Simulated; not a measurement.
# Se2NiAg, a composed functional: a self-consistent calculation at fixed positions

Program: an electronic-structure code (development build), plane waves with its own PAW datasets. The cell is a known structure type with other elements put in, at an estimated volume. It was generated, and needn't be a real material.

## Input

Lengths are in Å, energies in eV and positions fractional. Keys for the starting density, mixing and convergence are left out.

```yaml
crystal:
  lattice:
    - [3.683867, 0.0, 0.0]
    - [-1.841934, 3.190323, 0.0]
    - [-1.841934, 1.063441, 7.059661]
  atoms:
    - { symbol: Se, position: [0.14, 0.86, 0.42], spin: 0.0 }
    - { symbol: Ni, position: [0.73, 0.27, 0.19], spin: 2.0 }
    - { symbol: Ag, position: [0.27, 0.73, 0.81], spin: 0.0 }
    - { symbol: Se, position: [0.0, 0.0, 0.0], spin: 0.0 }
kpoints:
  mp_grid: { grid: [6, 6, 3], shift: [0, 0, 0] }
magnetization:
  spin_polarized: true
scf:
  occupations: { method: fermi_dirac }
hamiltonian:
  pseudopotentials: { kind: paw }
  xc: { preset: r2scan0, exx: 0.108 }
basis:
  ecutwfc: 500
```

## Result

- Free energy: -24402.7892 eV per cell, -6100.6973 eV per atom (its zero depends on the PAW datasets)
- Energy extrapolated to zero smearing: -24402.7672 eV per cell
- Valence electrons: 69
- k-points at the start of the run: 34
- Spin: collinear
- Total spin moment of the cell: about 1.4 μB

Electrons near each atom are the smooth valence density's integral over a sphere (radii in Å: Se 1.40, Ni 1.38, Ag 1.40). The spheres may overlap, only waves up to 11 Å⁻¹ are summed, and the values aren't ionic charges. The spin moments are the program's own, from other spheres that don't overlap.

| Atom | Electrons | Spin moment, μB |
|---|---|---|
| Se 1 | 14.87 | -0.02 |
| Ni 2 | 17.26 | 1.38 |
| Ag 3 | 18.12 | 0.00 |
| Se 4 | 15.32 | 0.05 |

Long-wave Fourier components of the smooth valence density, as its integral over the cell times exp(-iG·r), in electrons:

| h k l | d, Å | Re | Im |
|---|---|---|---|
| 0 0 1 | 7.060 | 14.4 | -6.60 |
| 0 0 2 | 3.530 | -2.34 | 9.77 |
| 0 1 0 | 3.155 | 15.0 | 7.90 |
| 1 -1 -1 | 3.155 | 15.0 | 7.90 |
| 1 0 0 | 3.155 | 15.0 | -7.90 |
| 0 1 1 | 3.055 | -16.6 | -11.0 |
| 1 0 -1 | 3.055 | -16.6 | 11.0 |
| 1 -1 0 | 3.055 | -16.6 | -11.0 |
| 0 1 -1 | 2.733 | 22.4 | -4.28 |
| 1 0 1 | 2.733 | 22.4 | 4.28 |
| 1 -1 -2 | 2.733 | 22.4 | -4.28 |
| 0 1 2 | 2.548 | -7.15 | 10.2 |
| 1 -1 1 | 2.548 | -7.15 | 10.2 |
| 1 0 -2 | 2.548 | -7.15 | -10.2 |

This state isn't known to be the ground state.
